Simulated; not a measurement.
# O6HTbBa2, r2SCAN: a self-consistent calculation at fixed positions

Program: an electronic-structure code (development build), plane waves with its own PAW datasets. The cell is a slab in vacuum. It was generated, and needn't be a real material.

## Input

Lengths are in Å, energies in eV and positions fractional. Keys for the starting density, mixing and convergence are left out.

```yaml
crystal:
  lattice:
    - [5.814297, 0.0, 0.0]
    - [2.922653, -5.067212, 0.0]
    - [0.0, 0.0, 20.63184961]
  atoms:
    - { symbol: O, position: [0.790668, 0.274592, 0.42131969] }
    - { symbol: O, position: [0.444389, 0.459494, 0.53274949] }
    - { symbol: O, position: [0.444766, 0.935517, 0.52894009] }
    - { symbol: O, position: [0.798798, 0.80145, 0.41644789] }
    - { symbol: O, position: [0.281723, 0.803848, 0.41198439] }
    - { symbol: O, position: [0.952046, 0.450904, 0.53401633] }
    - { symbol: H, position: [0.261675, 0.289253, 0.58801561] }
    - { symbol: Tb, position: [0.594635, 0.636288, 0.47668804] }
    - { symbol: Ba, position: [0.286269, 0.291669, 0.41507174] }
    - { symbol: Ba, position: [0.921198, 0.957996, 0.53323992] }
kpoints:
  mp_grid: { grid: [4, 4, 1], shift: [0.5, 0.5, 0.0] }
magnetization:
  spin_polarized: false
scf:
  occupations: { method: cold, width: 0.0859 }
hamiltonian:
  pseudopotentials: { kind: paw }
  xc: r2scan
efield:
  axis: 3
  dipole_correction: true
basis:
  ecutwfc: 500
```

## Result

- Free energy: -25305.0947 eV per cell, -2530.5095 eV per atom (its zero depends on the PAW datasets)
- Energy extrapolated to zero smearing: -25305.1005 eV per cell
- Valence electrons: 76
- k-points at the start of the run: 8
- Spin: not polarised

Electrons near each atom are the smooth valence density's integral over a sphere (radii in Å: O 0.95, H 0.66, Tb 1.40, Ba 1.40). The spheres may overlap, only waves up to 11 Å⁻¹ are summed, and the values aren't ionic charges.

| Atom | Electrons |
|---|---|
| O 1 | 5.46 |
| O 2 | 5.55 |
| O 3 | 5.64 |
| O 4 | 5.44 |
| O 5 | 5.49 |
| O 6 | 5.48 |
| H 7 | 0.36 |
| Tb 8 | 17.78 |
| Ba 9 | 7.31 |
| Ba 10 | 7.33 |

Long-wave Fourier components of the smooth valence density, as its integral over the cell times exp(-iG·r), in electrons:

| h k l | d, Å | Re | Im |
|---|---|---|---|
| 0 0 1 | 20.632 | -70.4 | -10.6 |
| 0 0 2 | 10.316 | 55.3 | 17.0 |
| 0 0 3 | 6.877 | -35.6 | -17.0 |
| 0 0 4 | 5.158 | 16.6 | 10.9 |
| 0 1 0 | 5.067 | -8.60 | 10.6 |
| 1 1 0 | 5.050 | 1.51 | -13.2 |
| 1 0 0 | 5.037 | -11.7 | 7.82 |
| 0 1 1 | 4.921 | 10.3 | -9.84 |
| 0 1 -1 | 4.921 | 6.86 | -11.0 |
| 1 1 1 | 4.905 | -3.47 | 12.8 |
| 1 1 -1 | 4.905 | 0.29 | 13.6 |
| 1 0 1 | 4.893 | 12.2 | -6.22 |
| 1 0 -1 | 4.893 | 10.9 | -9.83 |
| 0 1 2 | 4.548 | -11.8 | 8.78 |

This state isn't known to be the ground state.
